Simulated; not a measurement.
# Bi2Te2SH, r2SCAN: a self-consistent calculation at fixed positions

Program: an electronic-structure code (development build), plane waves with its own PAW datasets. The cell is a crystal's, with a point defect. It was generated, and needn't be a real material.

## Input

Lengths are in Å, energies in eV and positions fractional. Keys for the starting density, mixing and convergence are left out.

```yaml
crystal:
  lattice:
    - [0.047031, -2.192421, 3.750733]
    - [0.96428, -2.011674, -3.746088]
    - [10.666554, -0.186171, 0.019927]
  atoms:
    - { symbol: Bi, position: [0.565926, 0.19229, 0.152974] }
    - { symbol: Bi, position: [0.465239, 0.828084, 0.787441] }
    - { symbol: Te, position: [0.177257, 0.377465, 0.388028] }
    - { symbol: Te, position: [0.754357, 0.551207, 0.652716] }
    - { symbol: S, position: [0.91995, 0.981907, 0.045723] }
    - { symbol: H, position: [0.052863, 0.11875, 0.712263] }
kpoints:
  mp_grid: { grid: [5, 5, 2], shift: [0.0, 0.5, 0.5] }
magnetization:
  spin_polarized: false
scf:
  occupations: { method: gaussian, width: 0.034 }
  lower_state_search: "off"
hamiltonian:
  pseudopotentials: { kind: paw }
  xc: r2scan
basis:
  ecutwfc: 500
```

## Result

- Free energy: -39731.4806 eV per cell, -6621.9134 eV per atom (its zero depends on the PAW datasets)
- Energy extrapolated to zero smearing: -39731.4795 eV per cell
- Valence electrons: 69
- k-points at the start of the run: 25
- Spin: not polarised

Electrons near each atom are the smooth valence density's integral over a sphere (radii in Å: Bi 1.40, Te 1.40, S 1.32, H 0.66). The spheres may overlap, only waves up to 11 Å⁻¹ are summed, and the values aren't ionic charges.

| Atom | Electrons |
|---|---|
| Bi 1 | 12.63 |
| Bi 2 | 12.83 |
| Te 3 | 13.94 |
| Te 4 | 14.13 |
| S 5 | 5.29 |
| H 6 | 0.58 |

Long-wave Fourier components of the smooth valence density, as its integral over the cell times exp(-iG·r), in electrons:

| h k l | d, Å | Re | Im |
|---|---|---|---|
| 0 0 1 | 10.250 | -3.88 | 4.03 |
| 0 0 2 | 5.125 | -13.6 | -7.66 |
| 1 -1 0 | 3.749 | -2.28 | 2.15 |
| 0 1 1 | 3.748 | -4.41 | -1.03 |
| 1 0 0 | 3.696 | -8.95 | 4.28 |
| 1 0 1 | 3.673 | -17.6 | -0.34 |
| 1 -1 -1 | 3.668 | -9.44 | -2.45 |
| 0 1 0 | 3.613 | -6.33 | -4.69 |
| 0 1 2 | 3.434 | -1.63 | -6.83 |
| 0 0 3 | 3.417 | 3.62 | -18.3 |
| 1 -1 1 | 3.390 | -3.49 | -3.07 |
| 1 0 -1 | 3.310 | 1.26 | 8.65 |
| 1 0 2 | 3.260 | 35.3 | 2.89 |
| 1 -1 -2 | 3.219 | 34.2 | 0.34 |

This state isn't known to be the ground state.
